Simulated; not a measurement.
# Rh3Pa, PBE with spin-orbit coupling: a self-consistent calculation at fixed positions

Program: an electronic-structure code (development build), plane waves with its own PAW datasets. The cell is strained, with displaced atoms. It was generated, and needn't be a real material.

## Input

Lengths are in Å, energies in eV and positions fractional. Keys for the starting density, mixing and convergence are left out.

```yaml
crystal:
  lattice:
    - [4.071533, 0.014868, -0.001939]
    - [0.014868, 4.151501, -0.023947]
    - [-0.001939, -0.023947, 4.083993]
  atoms:
    - { symbol: Rh, position: [0.009669, 0.49174, 0.495553] }
    - { symbol: Rh, position: [0.479485, 0.961581, 0.483694] }
    - { symbol: Rh, position: [0.505662, 0.502413, 0.014134] }
    - { symbol: Pa, position: [0.980929, 0.014423, 0.964732] }
kpoints:
  mp_grid: { grid: [5, 4, 5], shift: [0.0, 0.5, 0.0] }
magnetization:
  noncollinear: true
  spin_orbit: true
scf:
  occupations: { method: gaussian, width: 0.2764 }
hamiltonian:
  pseudopotentials: { kind: paw_fr }
  xc: pbe
basis:
  ecutwfc: 420
```

## Result

- Free energy: -32944.2542 eV per cell, -8236.0635 eV per atom (its zero depends on the PAW datasets)
- Energy extrapolated to zero smearing: -32944.1833 eV per cell
- Valence electrons: 64
- k-points at the start of the run: 50
- Spin: spinor wavefunctions, with every site's spin moment under 0.01 μB

Electrons near each atom are the smooth valence density's integral over a sphere (radii in Å: Rh 1.40, Pa 1.40). The spheres may overlap, only waves up to 11 Å⁻¹ are summed, and the values aren't ionic charges.

| Atom | Electrons |
|---|---|
| Rh 1 | 16.32 |
| Rh 2 | 16.34 |
| Rh 3 | 16.32 |
| Pa 4 | 9.85 |

Long-wave Fourier components of the smooth valence density, as its integral over the cell times exp(-iG·r), in electrons:

| h k l | d, Å | Re | Im |
|---|---|---|---|
| 0 1 0 | 4.151 | -6.23 | 1.98 |
| 0 0 1 | 4.084 | -6.01 | -1.25 |
| 1 0 0 | 4.072 | -5.81 | -1.13 |
| 0 1 -1 | 2.928 | -6.12 | -3.35 |
| 1 1 0 | 2.917 | -5.34 | -4.11 |
| 1 -1 0 | 2.896 | -5.99 | 3.03 |
| 0 1 1 | 2.894 | -5.44 | -1.02 |
| 1 0 -1 | 2.885 | -5.99 | 0.20 |
| 1 0 1 | 2.882 | -6.45 | 5.47 |
| 1 1 -1 | 2.384 | 27.8 | 1.72 |
| 1 -1 1 | 2.371 | 27.6 | -0.57 |
| 1 1 1 | 2.364 | 26.7 | 3.48 |
| 1 -1 -1 | 2.354 | 27.4 | -2.40 |
| 0 2 0 | 2.076 | 22.0 | 3.48 |

This state isn't known to be the ground state.
